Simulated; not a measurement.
# I12Cs, PBE: a self-consistent calculation at fixed positions

Program: an electronic-structure code (development build), plane waves with its own PAW datasets. The system is an isolated atom, molecule or cluster in a periodic box.

## Input

Lengths are in Å, energies in eV and positions fractional. Keys for the starting density, mixing and convergence are left out.

```yaml
crystal:
  lattice:
    - [15.686036, 0.0, 0.0]
    - [0.0, 16.09181, 0.0]
    - [0.0, 0.0, 16.506477]
  atoms:
    - { symbol: I, position: [0.438746259, 0.326373951, 0.663168698] }
    - { symbol: I, position: [0.432114335, 0.273170485, 0.408542321] }
    - { symbol: I, position: [0.666478603, 0.328461743, 0.541050298] }
    - { symbol: I, position: [0.280237003, 0.504162247, 0.62460899] }
    - { symbol: I, position: [0.284475766, 0.451029832, 0.375350527] }
    - { symbol: I, position: [0.344597945, 0.690090828, 0.460247506] }
    - { symbol: I, position: [0.7185161, 0.539169695, 0.611473119] }
    - { symbol: I, position: [0.542952296, 0.726829515, 0.574064911] }
    - { symbol: I, position: [0.481839124, 0.543028919, 0.733691958] }
    - { symbol: I, position: [0.553543148, 0.687207876, 0.351230881] }
    - { symbol: I, position: [0.719762997, 0.489449807, 0.389638516] }
    - { symbol: I, position: [0.492715071, 0.435848133, 0.266308042] }
    - { symbol: Cs, position: [0.500535488, 0.500428346, 0.499440541] }
kpoints:
  mp_grid: { grid: [1, 1, 1], shift: [0.0, 0.0, 0.0] }
magnetization:
  spin_polarized: false
scf:
  occupations: { method: gaussian, width: 0.0364 }
  lower_state_search: "off"
hamiltonian:
  pseudopotentials: { kind: paw }
  xc: pbe
total_charge: 1
basis:
  ecutwfc: 420
```

## Result

- Free energy: -95814.4576 eV per cell, -7370.3429 eV per atom (its zero depends on the PAW datasets)
- Energy extrapolated to zero smearing: -95814.4042 eV per cell
- Valence electrons: 212
- k-points at the start of the run: 1
- Spin: not polarised

Electrons near each atom are the smooth valence density's integral over a sphere (radii in Å: I 1.40, Cs 1.40). The spheres may overlap, only waves up to 11 Å⁻¹ are summed, and the values aren't ionic charges.

| Atom | Electrons |
|---|---|
| I 1 | 14.86 |
| I 2 | 14.85 |
| I 3 | 14.86 |
| I 4 | 14.85 |
| I 5 | 14.85 |
| I 6 | 14.85 |
| I 7 | 14.86 |
| I 8 | 14.85 |
| I 9 | 14.85 |
| I 10 | 14.86 |
| I 11 | 14.86 |
| I 12 | 14.85 |
| Cs 13 | 6.69 |

Long-wave Fourier components of the smooth valence density, as its integral over the cell times exp(-iG·r), in electrons:

| h k l | d, Å | Re | Im |
|---|---|---|---|
| 0 0 1 | 16.506 | -140 | -0.55 |
| 0 1 0 | 16.092 | -137 | -2.32 |
| 1 0 0 | 15.686 | -134 | -5.15 |
| 0 1 1 | 11.522 | 81.4 | -4.63 |
| 0 1 -1 | 11.522 | 85.0 | 0.72 |
| 1 0 1 | 11.371 | 79.0 | 0.49 |
| 1 0 -1 | 11.371 | 82.7 | -1.47 |
| 1 1 0 | 11.232 | 72.1 | 1.02 |
| 1 -1 0 | 11.232 | 78.9 | 2.07 |
| 1 1 1 | 9.286 | -43.1 | 10.7 |
| 1 1 -1 | 9.286 | -39.2 | 2.73 |
| 1 -1 1 | 9.286 | -36.3 | -1.64 |
| 1 -1 -1 | 9.286 | -31.5 | -0.17 |
| 0 0 2 | 8.253 | 14.0 | 2.61 |

This state isn't known to be the ground state.
